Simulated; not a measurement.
# NdS, PBE with spin-orbit coupling: a self-consistent calculation at fixed positions

Program: an electronic-structure code (development build), plane waves with its own PAW datasets. The cell is a known structure type with other elements put in, at an estimated volume. It was generated, and needn't be a real material.

## Input

Lengths are in Å, energies in eV and positions fractional. Keys for the starting density, mixing and convergence are left out.

```yaml
crystal:
  lattice:
    - [0.0, 2.846257, 2.846257]
    - [2.846257, 0.0, 2.846257]
    - [2.846257, 2.846257, 0.0]
  atoms:
    - { symbol: Nd, position: [0.5, 0.5, 0.5], spin: 3, spin_axis: [0.0, 0.70711, 0.70711] }
    - { symbol: S, position: [0.0, 0.0, 0.0] }
kpoints:
  mp_grid: { grid: [6, 6, 6], shift: [0.0, 0.0, 0.0] }
magnetization:
  noncollinear: true
  spin_orbit: true
scf:
  occupations: { method: fermi_dirac, width: 0.0283 }
hamiltonian:
  pseudopotentials: { kind: paw_fr }
  xc: pbe
basis:
  ecutwfc: 420
```

## Result

- Free energy: -8244.5255 eV per cell, -4122.2627 eV per atom (its zero depends on the PAW datasets)
- Energy extrapolated to zero smearing: -8244.5218 eV per cell
- Valence electrons: 20
- k-points at the start of the run: 216 (the crystal's symmetry wasn't imposed)
- Spin: spinor wavefunctions
- Total spin moment of the cell: about (0.0, 2.5, 2.5) μB

Electrons near each atom are the smooth valence density's integral over a sphere (radii in Å: Nd 1.40, S 1.32). The spheres may overlap, only waves up to 11 Å⁻¹ are summed, and the values aren't ionic charges. The spin moments are the program's own, under a smooth weight round each atom that overlaps its neighbours', so an atom can show some of a neighbour's spin and they needn't add up to the total.

| Atom | Electrons | Spin moment (x, y, z), μB |
|---|---|---|
| Nd 1 | 11.63 | 0.00, 2.17, 2.16 |
| S 2 | 5.49 | 0.00, 0.00, 0.00 |

Long-wave Fourier components of the smooth valence density, as its integral over the cell times exp(-iG·r), in electrons:

| h k l | d, Å | Re | Im |
|---|---|---|---|
| 0 0 1 | 3.287 | -4.27 | 0.00 |
| 0 1 0 | 3.287 | -4.27 | 0.00 |
| 1 0 0 | 3.287 | -4.27 | 0.00 |
| 1 1 1 | 3.287 | -4.27 | 0.00 |
| 0 1 1 | 2.846 | 8.61 | 0.00 |
| 1 0 1 | 2.846 | 8.61 | 0.00 |
| 1 1 0 | 2.846 | 8.61 | 0.00 |
| 0 1 -1 | 2.013 | 4.10 | 0.00 |
| 1 0 -1 | 2.013 | 4.10 | 0.00 |
| 1 1 2 | 2.013 | 4.10 | 0.00 |
| 1 2 1 | 2.013 | 4.09 | 0.00 |
| 1 -1 0 | 2.013 | 4.09 | 0.00 |
| 2 1 1 | 2.013 | 4.09 | 0.00 |
| 0 1 2 | 1.716 | -1.80 | 0.00 |

This state isn't known to be the ground state. An open f shell has many self-consistent states, and a run often ends in a higher one.
